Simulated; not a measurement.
# Tb2Ru2As2O2, PBE: a self-consistent calculation at fixed positions

Program: an electronic-structure code (development build), plane waves with its own PAW datasets. The cell is strained, with displaced atoms. It was generated, and needn't be a real material.

## Input

Lengths are in Å, energies in eV and positions fractional. Keys for the starting density, mixing and convergence are left out.

```yaml
crystal:
  lattice:
    - [4.079402, 0.103273, 0.021925]
    - [0.103273, 3.857502, 0.105797]
    - [0.04396, 0.212126, 7.901819]
  symmetry: { detect: false, time_reversal: true }
  atoms:
    - { symbol: Tb, position: [0.240158, 0.181534, 0.171395], spin: 6.0 }
    - { symbol: Tb, position: [0.789169, 0.73965, 0.866479], spin: 6.0 }
    - { symbol: Ru, position: [0.772771, 0.280408, 0.478279], spin: 2.0 }
    - { symbol: Ru, position: [0.2294, 0.709918, 0.501966], spin: 2.0 }
    - { symbol: As, position: [0.276114, 0.285282, 0.675007] }
    - { symbol: As, position: [0.75916, 0.762465, 0.33477] }
    - { symbol: O, position: [0.671066, 0.2337, 0.008797] }
    - { symbol: O, position: [0.238695, 0.797264, 0.019957] }
kpoints:
  mp_grid: { grid: [5, 5, 3], shift: [0.0, 0.0, 0.0] }
magnetization:
  spin_polarized: true
  magnetic_field: 4.28
scf:
  occupations: { method: cold, width: 0.1315 }
  lower_state_search: "off"
hamiltonian:
  pseudopotentials: { kind: paw }
  xc: pbe
basis:
  ecutwfc: 420
```

## Result

- Free energy: -42497.7345 eV per cell, -5312.2168 eV per atom (its zero depends on the PAW datasets)
- Energy extrapolated to zero smearing: -42497.7358 eV per cell
- Valence electrons: 112
- k-points at the start of the run: 38
- Spin: collinear
- Total spin moment of the cell: about 12.2 μB

Electrons near each atom are the smooth valence density's integral over a sphere (radii in Å: Tb 1.40, Ru 1.40, As 1.40, O 0.95). The spheres may overlap, only waves up to 11 Å⁻¹ are summed, and the values aren't ionic charges. The spin moments are the program's own, from other spheres that don't overlap.

| Atom | Electrons | Spin moment, μB |
|---|---|---|
| Tb 1 | 17.10 | 5.74 |
| Tb 2 | 16.80 | 5.78 |
| Ru 3 | 15.73 | 0.06 |
| Ru 4 | 15.79 | 0.05 |
| As 5 | 14.76 | 0.00 |
| As 6 | 15.06 | 0.01 |
| O 7 | 5.70 | 0.05 |
| O 8 | 5.76 | 0.05 |

Long-wave Fourier components of the smooth valence density, as its integral over the cell times exp(-iG·r), in electrons:

| h k l | d, Å | Re | Im |
|---|---|---|---|
| 0 0 1 | 7.893 | -11.6 | -4.86 |
| 1 0 0 | 4.075 | 4.20 | -0.90 |
| 0 0 2 | 3.946 | 11.8 | 4.03 |
| 0 1 0 | 3.849 | 0.03 | 1.07 |
| 1 0 1 | 3.634 | -2.24 | 0.58 |
| 1 0 -1 | 3.608 | -1.92 | 1.83 |
| 0 1 1 | 3.536 | 7.42 | -6.10 |
| 0 1 -1 | 3.389 | 11.2 | 10.1 |
| 1 1 0 | 2.873 | -14.1 | 3.70 |
| 1 0 2 | 2.848 | -38.8 | 9.47 |
| 0 1 2 | 2.833 | -36.0 | 2.19 |
| 1 0 -2 | 2.822 | 39.8 | 0.75 |
| 1 1 1 | 2.741 | -20.0 | -3.39 |
| 1 -1 0 | 2.729 | 13.5 | -8.88 |

This state isn't known to be the ground state. An open f shell has many self-consistent states, and a run often ends in a higher one.
